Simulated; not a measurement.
# AgNMn3, a composed functional: a self-consistent calculation at fixed positions

Program: an electronic-structure code (development build), plane waves with its own PAW datasets. The cell matches entry 1509463 of the Crystallography Open Database, at 0.974 times its volume per atom.

## Input

Lengths are in Å, energies in eV and positions fractional. Keys for the starting density, mixing and convergence are left out.

```yaml
crystal:
  lattice:
    - [3.983727, 0.0, 0.0]
    - [0.0, 3.983727, 0.0]
    - [0.0, 0.0, 3.983727]
  atoms:
    - { symbol: Ag, position: [0.0, 0.0, 0.0] }
    - { symbol: "N", position: [0.5, 0.5, 0.5] }
    - { symbol: Mn, position: [0.0, 0.5, 0.5] }
    - { symbol: Mn, position: [0.5, 0.0, 0.5] }
    - { symbol: Mn, position: [0.5, 0.5, 0.0] }
kpoints:
  mp_grid: { grid: [5, 5, 5], shift: [0.0, 0.0, 0.0] }
magnetization:
  spin_polarized: false
scf:
  occupations: { method: fermi_dirac }
  lower_state_search: "off"
hamiltonian:
  pseudopotentials: { kind: paw }
  xc: { exchange: rpbe, correlation: lyp }
basis:
  ecutwfc: 420
```

## Result

- Free energy: -19692.1810 eV per cell, -3938.4362 eV per atom (its zero depends on the PAW datasets)
- Energy extrapolated to zero smearing: -19692.0250 eV per cell
- Valence electrons: 69
- k-points at the start of the run: 10
- Spin: not polarised

Electrons near each atom are the smooth valence density's integral over a sphere (radii in Å: Ag 1.40, N 1.02, Mn 1.40). The spheres may overlap, only waves up to 11 Å⁻¹ are summed, and the values aren't ionic charges.

| Atom | Electrons |
|---|---|
| Ag 1 | 18.24 |
| N 2 | 5.08 |
| Mn 3 | 14.73 |
| Mn 4 | 14.73 |
| Mn 5 | 14.73 |

Long-wave Fourier components of the smooth valence density, as its integral over the cell times exp(-iG·r), in electrons:

| h k l | d, Å | Re | Im |
|---|---|---|---|
| 0 0 1 | 3.984 | -1.02 | 0.00 |
| 0 1 0 | 3.984 | -1.02 | 0.00 |
| 1 0 0 | 3.984 | -1.02 | 0.00 |
| 0 1 1 | 2.817 | 5.18 | 0.00 |
| 0 1 -1 | 2.817 | 5.18 | 0.00 |
| 1 0 1 | 2.817 | 5.18 | 0.00 |
| 1 0 -1 | 2.817 | 5.18 | 0.00 |
| 1 1 0 | 2.817 | 5.18 | 0.00 |
| 1 -1 0 | 2.817 | 5.18 | 0.00 |
| 1 1 1 | 2.300 | 32.9 | 0.00 |
| 1 1 -1 | 2.300 | 32.9 | 0.00 |
| 1 -1 1 | 2.300 | 32.9 | 0.00 |
| 1 -1 -1 | 2.300 | 32.9 | 0.00 |
| 0 0 2 | 1.992 | 32.8 | 0.00 |

This state isn't known to be the ground state.
